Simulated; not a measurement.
# TlNiF4, r2SCAN0: a self-consistent calculation at fixed positions

Program: an electronic-structure code (development build), plane waves with its own PAW datasets. The cell is a known structure type with other elements put in, at an estimated volume. It was generated, and needn't be a real material.

## Input

Lengths are in Å, energies in eV and positions fractional. Keys for the starting density, mixing and convergence are left out.

```yaml
crystal:
  lattice:
    - [3.59260781, 0.0, 0.0]
    - [0.0, 3.59260781, 0.0]
    - [0.0, 0.0, 6.3142357]
  atoms:
    - { symbol: Tl, position: [0.5, 0.5, 0.5] }
    - { symbol: Ni, position: [0.0, 0.0, 0.0], spin: 2.0 }
    - { symbol: F, position: [0.5, 0.0, 0.0] }
    - { symbol: F, position: [0.0, 0.5, 0.0] }
    - { symbol: F, position: [0.0, 0.0, 0.2737] }
    - { symbol: F, position: [0.0, 0.0, 0.7263] }
kpoints:
  mp_grid: { grid: [5, 5, 3], shift: [0, 0, 0] }
magnetization:
  spin_polarized: true
scf:
  occupations: { method: fermi_dirac }
hamiltonian:
  pseudopotentials: { kind: paw }
  xc: r2scan0
basis:
  ecutwfc: 500
```

## Result

- Free energy: -20536.1753 eV per cell, -3422.6959 eV per atom (its zero depends on the PAW datasets)
- Energy extrapolated to zero smearing: -20536.1753 eV per cell
- Valence electrons: 59
- k-points at the start of the run: 12
- Spin: collinear
- Total spin moment of the cell: about 1.0 μB

Electrons near each atom are the smooth valence density's integral over a sphere (radii in Å: Tl 1.40, Ni 1.38, F 0.96). The spheres may overlap, only waves up to 11 Å⁻¹ are summed, and the values aren't ionic charges. The spin moments are the program's own, from other spheres that don't overlap.

| Atom | Electrons | Spin moment, μB |
|---|---|---|
| Tl 1 | 11.08 | 0.00 |
| Ni 2 | 19.91 | 0.91 |
| F 3 | 6.88 | 0.06 |
| F 4 | 6.88 | 0.06 |
| F 5 | 6.79 | -0.04 |
| F 6 | 6.79 | -0.04 |

Long-wave Fourier components of the smooth valence density, as its integral over the cell times exp(-iG·r), in electrons:

| h k l | d, Å | Re | Im |
|---|---|---|---|
| 0 0 1 | 6.314 | 17.0 | 0.00 |
| 0 1 0 | 3.593 | 18.0 | 0.00 |
| 1 0 0 | 3.593 | 18.0 | 0.00 |
| 0 0 2 | 3.157 | 21.3 | 0.00 |
| 0 1 1 | 3.123 | 19.0 | 0.00 |
| 0 1 -1 | 3.123 | 19.0 | 0.00 |
| 1 0 1 | 3.123 | 19.0 | 0.00 |
| 1 0 -1 | 3.123 | 19.0 | 0.00 |
| 1 1 0 | 2.540 | 17.8 | 0.00 |
| 1 -1 0 | 2.540 | 17.8 | 0.00 |
| 0 1 2 | 2.372 | -2.58 | 0.00 |
| 0 1 -2 | 2.372 | -2.58 | 0.00 |
| 1 0 2 | 2.372 | -2.58 | 0.00 |
| 1 0 -2 | 2.372 | -2.58 | 0.00 |

This state isn't known to be the ground state.
